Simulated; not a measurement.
# O3Tb2, r2SCAN: a self-consistent calculation at fixed positions

Program: an electronic-structure code (development build), plane waves with its own PAW datasets. The cell is a slab in vacuum. It was generated, and needn't be a real material.

## Input

Lengths are in Å, energies in eV and positions fractional. Keys for the starting density, mixing and convergence are left out.

```yaml
crystal:
  lattice:
    - [3.929367, 0.0, 0.0]
    - [1.968237, 3.396481, 0.0]
    - [0.0, 0.0, 18.350883]
  atoms:
    - { symbol: O, position: [0.036659, 0.957328, 0.292036] }
    - { symbol: O, position: [0.305404, 0.329079, 0.179098] }
    - { symbol: O, position: [0.718357, 0.684691, 0.07584] }
    - { symbol: Tb, position: [0.3041, 0.308822, 0.033821], spin: 6.0 }
    - { symbol: Tb, position: [0.688555, 0.642435, 0.212192], spin: -6.0 }
kpoints:
  mp_grid: { grid: [5, 5, 1], shift: [0.5, 0.5, 0.0] }
magnetization:
  spin_polarized: true
scf:
  occupations: { method: cold, width: 0.0149 }
hamiltonian:
  pseudopotentials: { kind: paw }
  xc: r2scan
basis:
  ecutwfc: 500
```

## Result

- Free energy: -21623.9565 eV per cell, -4324.7913 eV per atom (its zero depends on the PAW datasets)
- Energy extrapolated to zero smearing: -21623.9564 eV per cell
- Valence electrons: 56
- k-points at the start of the run: 13
- Spin: collinear
- Total spin moment of the cell: about -0.3 μB

Electrons near each atom are the smooth valence density's integral over a sphere (radii in Å: O 0.95, Tb 1.40). The spheres may overlap, only waves up to 11 Å⁻¹ are summed, and the values aren't ionic charges. The spin moments are the program's own, from other spheres that don't overlap.

| Atom | Electrons | Spin moment, μB |
|---|---|---|
| O 1 | 5.37 | -0.81 |
| O 2 | 5.68 | -0.05 |
| O 3 | 5.68 | 0.01 |
| Tb 4 | 16.67 | 5.83 |
| Tb 5 | 16.53 | -5.95 |

Long-wave Fourier components of the smooth valence density, as its integral over the cell times exp(-iG·r), in electrons:

| h k l | d, Å | Re | Im |
|---|---|---|---|
| 0 0 1 | 18.351 | 28.8 | -36.0 |
| 0 0 2 | 9.175 | -4.97 | -21.7 |
| 0 0 3 | 6.117 | 1.74 | 2.15 |
| 0 0 4 | 4.588 | 17.9 | -3.67 |
| 0 0 5 | 3.670 | 14.1 | -18.1 |
| 1 1 0 | 3.403 | -18.1 | -1.66 |
| 1 0 0 | 3.400 | -6.84 | -1.21 |
| 0 1 0 | 3.397 | -12.0 | -0.49 |
| 1 1 1 | 3.346 | -23.3 | 12.5 |
| 1 1 -1 | 3.346 | -10.3 | -3.71 |
| 1 0 1 | 3.343 | -2.30 | -3.19 |
| 1 0 -1 | 3.343 | -13.4 | -9.02 |
| 0 1 1 | 3.340 | -3.82 | -0.12 |
| 0 1 -1 | 3.340 | -16.3 | -14.3 |

This state isn't known to be the ground state. An open f shell has many self-consistent states, and a run often ends in a higher one.
